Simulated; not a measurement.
# Cs3Ga9, a composed functional: a self-consistent calculation at fixed positions

Program: an electronic-structure code (development build), plane waves with its own PAW datasets. The cell matches entry 1525535 of the Crystallography Open Database, at 1.048 times its volume per atom.

## Input

Lengths are in Å, energies in eV and positions fractional. Keys for the starting density, mixing and convergence are left out.

```yaml
crystal:
  lattice:
    - [0.0, 6.49366, 0.0]
    - [6.49366, 0.0, 0.0]
    - [3.24683, 3.24683, -8.039116]
  atoms:
    - { symbol: Cs, position: [0.0, 0.0, 0.0] }
    - { symbol: Ga, position: [0.606, 0.299, 0.788] }
    - { symbol: Ga, position: [0.701, 0.394, 0.212] }
    - { symbol: Ga, position: [0.606, 0.913, 0.788] }
    - { symbol: Ga, position: [0.087, 0.394, 0.212] }
    - { symbol: Ga, position: [0.5, 0.5, 0.0] }
    - { symbol: Ga, position: [0.776, 0.562, 0.448] }
    - { symbol: Ga, position: [0.438, 0.224, 0.552] }
    - { symbol: Ga, position: [0.776, 0.99, 0.448] }
    - { symbol: Ga, position: [0.01, 0.224, 0.552] }
    - { symbol: Cs, position: [0.367, 0.867, 0.266] }
    - { symbol: Cs, position: [0.133, 0.633, 0.734] }
kpoints:
  mp_grid: { grid: [3, 3, 3], shift: [0.0, 0.0, 0.0] }
magnetization:
  spin_polarized: false
scf:
  occupations: { method: fermi_dirac }
  lower_state_search: "off"
hamiltonian:
  pseudopotentials: { kind: paw }
  xc: { exchange: r2scan, correlation: pbe }
basis:
  ecutwfc: 500
```

## Result

- Free energy: -51165.1800 eV per cell, -4263.7650 eV per atom (its zero depends on the PAW datasets)
- Energy extrapolated to zero smearing: -51165.1707 eV per cell
- Valence electrons: 144
- k-points at the start of the run: 6
- Spin: not polarised

Electrons near each atom are the smooth valence density's integral over a sphere (radii in Å: Cs 1.40, Ga 1.40). The spheres may overlap, only waves up to 11 Å⁻¹ are summed, and the values aren't ionic charges.

| Atom | Electrons |
|---|---|
| Cs 1 | 6.69 |
| Ga 2 | 11.94 |
| Ga 3 | 11.94 |
| Ga 4 | 11.94 |
| Ga 5 | 11.94 |
| Ga 6 | 11.99 |
| Ga 7 | 11.83 |
| Ga 8 | 11.83 |
| Ga 9 | 11.83 |
| Ga 10 | 11.83 |
| Cs 11 | 6.71 |
| Cs 12 | 6.71 |

Long-wave Fourier components of the smooth valence density, as its integral over the cell times exp(-iG·r), in electrons:

| h k l | d, Å | Re | Im |
|---|---|---|---|
| 0 0 1 | 8.039 | -16.5 | 0.00 |
| 0 1 0 | 6.021 | -12.5 | -27.8 |
| 0 1 1 | 6.021 | -12.5 | 27.8 |
| 1 0 0 | 6.021 | -12.5 | 27.8 |
| 1 0 1 | 6.021 | -12.5 | -27.8 |
| 1 1 1 | 4.592 | 0.13 | 0.00 |
| 1 -1 0 | 4.592 | 0.13 | 0.00 |
| 0 1 2 | 4.133 | -12.3 | 5.92 |
| 0 1 -1 | 4.133 | -12.3 | -5.92 |
| 1 0 2 | 4.133 | -12.3 | -5.92 |
| 1 0 -1 | 4.133 | -12.3 | 5.92 |
| 0 0 2 | 4.020 | 1.99 | 0.00 |
| 1 1 0 | 3.987 | 3.52 | 0.00 |
| 1 1 2 | 3.987 | 3.52 | 0.00 |

This state isn't known to be the ground state.
